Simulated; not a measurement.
# Zr2Br6, a composed functional: a self-consistent calculation at fixed positions

Program: an electronic-structure code (development build), plane waves with its own PAW datasets. The cell is a known structure type with other elements put in, at an estimated volume. It was generated, and needn't be a real material.

## Input

Lengths are in Å, energies in eV and positions fractional. Keys for the starting density, mixing and convergence are left out.

```yaml
crystal:
  lattice:
    - [3.946197, 6.83501, 0.0]
    - [-3.946197, 6.83501, 0.0]
    - [0.0, 0.0, 4.413262]
  atoms:
    - { symbol: Zr, position: [0.6667, 0.6666, 0.25] }
    - { symbol: Zr, position: [0.3334, 0.3333, 0.75] }
    - { symbol: Br, position: [0.2996, 0.0863, 0.25] }
    - { symbol: Br, position: [0.9137, 0.3859, 0.75] }
    - { symbol: Br, position: [0.6141, 0.2996, 0.25] }
    - { symbol: Br, position: [0.7004, 0.9137, 0.75] }
    - { symbol: Br, position: [0.0863, 0.6141, 0.25] }
    - { symbol: Br, position: [0.3859, 0.7004, 0.75] }
kpoints:
  mp_grid: { grid: [3, 3, 4], shift: [0.0, 0.0, 0.0] }
magnetization:
  spin_polarized: false
scf:
  occupations: { method: fermi_dirac }
  lower_state_search: "off"
hamiltonian:
  pseudopotentials: { kind: paw }
  xc: { exchange: b88, correlation: vwn5 }
basis:
  ecutwfc: 420
```

## Result

- Free energy: -25504.7342 eV per cell, -3188.0918 eV per atom (its zero depends on the PAW datasets)
- Energy extrapolated to zero smearing: -25504.5686 eV per cell
- Valence electrons: 66
- k-points at the start of the run: 15
- Spin: not polarised

Electrons near each atom are the smooth valence density's integral over a sphere (radii in Å: Zr 1.40, Br 1.40). The spheres may overlap, only waves up to 11 Å⁻¹ are summed, and the values aren't ionic charges.

| Atom | Electrons |
|---|---|
| Zr 1 | 9.65 |
| Zr 2 | 9.65 |
| Br 3 | 6.09 |
| Br 4 | 6.09 |
| Br 5 | 6.09 |
| Br 6 | 6.09 |
| Br 7 | 6.09 |
| Br 8 | 6.09 |

Long-wave Fourier components of the smooth valence density, as the integral over the cell of the density times exp(-iG·r), in electrons:

| h k l | d, Å | Re | Im |
|---|---|---|---|
| 0 1 0 | 6.835 | -12.4 | 0.00 |
| 1 0 0 | 6.835 | -12.4 | 0.00 |
| 1 1 0 | 6.835 | -12.3 | 0.00 |
| 1 -1 0 | 3.946 | 5.36 | -0.01 |
| 1 2 0 | 3.946 | 5.36 | 0.00 |
| 2 1 0 | 3.946 | 5.36 | 0.00 |
| 0 1 1 | 3.708 | 5.93 | 0.00 |
| 0 1 -1 | 3.708 | -5.93 | 0.00 |
| 1 0 1 | 3.708 | 5.93 | 0.00 |
| 1 0 -1 | 3.708 | -5.93 | 0.00 |
| 1 1 1 | 3.708 | -5.93 | 0.00 |
| 1 1 -1 | 3.708 | 5.93 | 0.00 |
| 0 2 0 | 3.417 | -7.99 | 0.00 |
| 2 0 0 | 3.417 | -7.99 | 0.00 |

This state isn't known to be the ground state.
